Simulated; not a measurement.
# Ag3Sr3As3, r2SCAN: a self-consistent calculation at fixed positions

Program: an electronic-structure code (development build), plane waves with its own PAW datasets. The cell is a known structure type with other elements put in, then strained and with its atoms displaced. It was generated, and needn't be a real material.

## Input

Lengths are in Å, energies in eV and positions fractional. Keys for the starting density, mixing and convergence are left out.

```yaml
crystal:
  lattice:
    - [7.429235, 0.015748, 0.003547]
    - [-3.700979, 6.480777, -0.022266]
    - [0.002102, -0.014025, 4.441513]
  atoms:
    - { symbol: Ag, position: [0.277859, 0.006616, 0.958964] }
    - { symbol: Ag, position: [0.729248, 0.760327, 0.049267] }
    - { symbol: Ag, position: [0.972105, 0.221355, 0.005034] }
    - { symbol: Sr, position: [0.588204, 0.985314, 0.539052] }
    - { symbol: Sr, position: [0.419104, 0.432634, 0.453125] }
    - { symbol: Sr, position: [0.972533, 0.600277, 0.461749] }
    - { symbol: As, position: [0.351659, 0.710899, 0.000288] }
    - { symbol: As, position: [0.653085, 0.295855, 0.978209] }
    - { symbol: As, position: [0.033929, 0.999926, 0.495505] }
kpoints:
  mp_grid: { grid: [3, 3, 4], shift: [0.5, 0.5, 0.0] }
magnetization:
  spin_polarized: false
scf:
  occupations: { method: gaussian, width: 0.1095 }
  lower_state_search: "off"
hamiltonian:
  pseudopotentials: { kind: paw }
  xc: r2scan
basis:
  ecutwfc: 500
```

## Result

- Free energy: -48077.2972 eV per cell, -5341.9219 eV per atom (its zero depends on the PAW datasets)
- Energy extrapolated to zero smearing: -48077.2972 eV per cell
- Valence electrons: 132
- k-points at the start of the run: 19
- Spin: not polarised

Electrons near each atom are the smooth valence density's integral over a sphere (radii in Å: Ag 1.40, Sr 1.40, As 1.40). The spheres may overlap, only waves up to 11 Å⁻¹ are summed, and the values aren't ionic charges.

| Atom | Electrons |
|---|---|
| Ag 1 | 18.18 |
| Ag 2 | 18.08 |
| Ag 3 | 18.00 |
| Sr 4 | 8.17 |
| Sr 5 | 8.06 |
| Sr 6 | 8.09 |
| As 7 | 14.24 |
| As 8 | 14.20 |
| As 9 | 14.10 |

Long-wave Fourier components of the smooth valence density, as the integral over the cell of the density times exp(-iG·r), in electrons:

| h k l | d, Å | Re | Im |
|---|---|---|---|
| 0 1 0 | 6.489 | 22.1 | 1.87 |
| 1 0 0 | 6.459 | 3.09 | 2.20 |
| 1 -1 0 | 6.436 | 6.76 | 0.26 |
| 0 0 1 | 4.441 | 38.6 | -1.86 |
| 1 1 0 | 3.745 | 13.5 | -22.0 |
| 1 -2 0 | 3.731 | 11.6 | -16.0 |
| 2 -1 0 | 3.715 | 6.81 | 13.9 |
| 0 1 -1 | 3.676 | -1.87 | -8.91 |
| 1 0 -1 | 3.664 | -15.9 | 6.49 |
| 1 -1 1 | 3.662 | -6.55 | -2.01 |
| 1 0 1 | 3.656 | -5.16 | 0.93 |
| 0 1 1 | 3.654 | 9.28 | 4.16 |
| 1 -1 -1 | 3.649 | -15.4 | 13.7 |
| 0 2 0 | 3.244 | -10.3 | -3.37 |

This state isn't known to be the ground state.
